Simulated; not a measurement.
# Si3RbO6, a composed functional: a self-consistent calculation at fixed positions

Program: an electronic-structure code (development build), plane waves with its own PAW datasets. The cell is a known structure type with other elements put in, at an estimated volume. It was generated, and needn't be a real material.

## Input

Lengths are in Å, energies in eV and positions fractional. Keys for the starting density, mixing and convergence are left out.

```yaml
crystal:
  lattice:
    - [4.029662, 2.827446, 0.0]
    - [4.029662, -2.827446, 0.0]
    - [1.984614, 0.0, -7.098514]
  atoms:
    - { symbol: Si, position: [0.709, 0.291, 0.5] }
    - { symbol: Si, position: [0.308, 0.196, 0.306] }
    - { symbol: Si, position: [0.804, 0.692, 0.694] }
    - { symbol: Rb, position: [0.0, 0.0, 0.0] }
    - { symbol: O, position: [0.395, 0.313, 0.451] }
    - { symbol: O, position: [0.687, 0.605, 0.549] }
    - { symbol: O, position: [0.498, 0.086, 0.124] }
    - { symbol: O, position: [0.914, 0.502, 0.876] }
    - { symbol: O, position: [0.793, 0.023, 0.684] }
    - { symbol: O, position: [0.977, 0.207, 0.316] }
kpoints:
  mp_grid: { grid: [4, 4, 3], shift: [0.5, 0.5, 0.5] }
magnetization:
  spin_polarized: false
scf:
  occupations: { method: methfessel_paxton, width: 0.0613 }
  lower_state_search: "off"
hamiltonian:
  pseudopotentials: { kind: paw }
  xc: { exchange: r2scan, correlation: pbe }
basis:
  ecutwfc: 500
```

## Result

- Free energy: -8611.3562 eV per cell, -861.1356 eV per atom (its zero depends on the PAW datasets)
- Energy extrapolated to zero smearing: -8611.3564 eV per cell
- Valence electrons: 57
- k-points at the start of the run: 16
- Spin: not polarised

Electrons near each atom are the smooth valence density's integral over a sphere (radii in Å: Si 1.40, Rb 1.40, O 0.95). The spheres may overlap, only waves up to 11 Å⁻¹ are summed, and the values aren't ionic charges.

| Atom | Electrons |
|---|---|
| Si 1 | 6.69 |
| Si 2 | 7.12 |
| Si 3 | 7.12 |
| Rb 4 | 7.62 |
| O 5 | 6.07 |
| O 6 | 6.07 |
| O 7 | 5.84 |
| O 8 | 5.84 |
| O 9 | 5.98 |
| O 10 | 5.98 |

Long-wave Fourier components of the smooth valence density, as its integral over the cell times exp(-iG·r), in electrons:

| h k l | d, Å | Re | Im |
|---|---|---|---|
| 0 0 1 | 7.098 | -4.47 | 0.00 |
| 0 1 0 | 4.571 | 5.40 | -12.3 |
| 1 0 0 | 4.571 | 5.40 | 12.3 |
| 0 1 1 | 4.154 | -2.48 | -1.84 |
| 1 0 1 | 4.154 | -2.48 | 1.84 |
| 1 1 0 | 3.881 | -3.68 | 0.00 |
| 1 1 1 | 3.872 | -2.41 | 0.00 |
| 0 1 -1 | 3.592 | 18.3 | 8.09 |
| 1 0 -1 | 3.592 | 18.3 | -8.09 |
| 0 0 2 | 3.549 | 5.92 | 0.00 |
| 1 1 -1 | 3.075 | 0.86 | 0.00 |
| 1 1 2 | 3.062 | 7.87 | 0.00 |
| 0 1 2 | 3.047 | 1.27 | -8.15 |
| 1 0 2 | 3.047 | 1.27 | 8.15 |

This state isn't known to be the ground state.
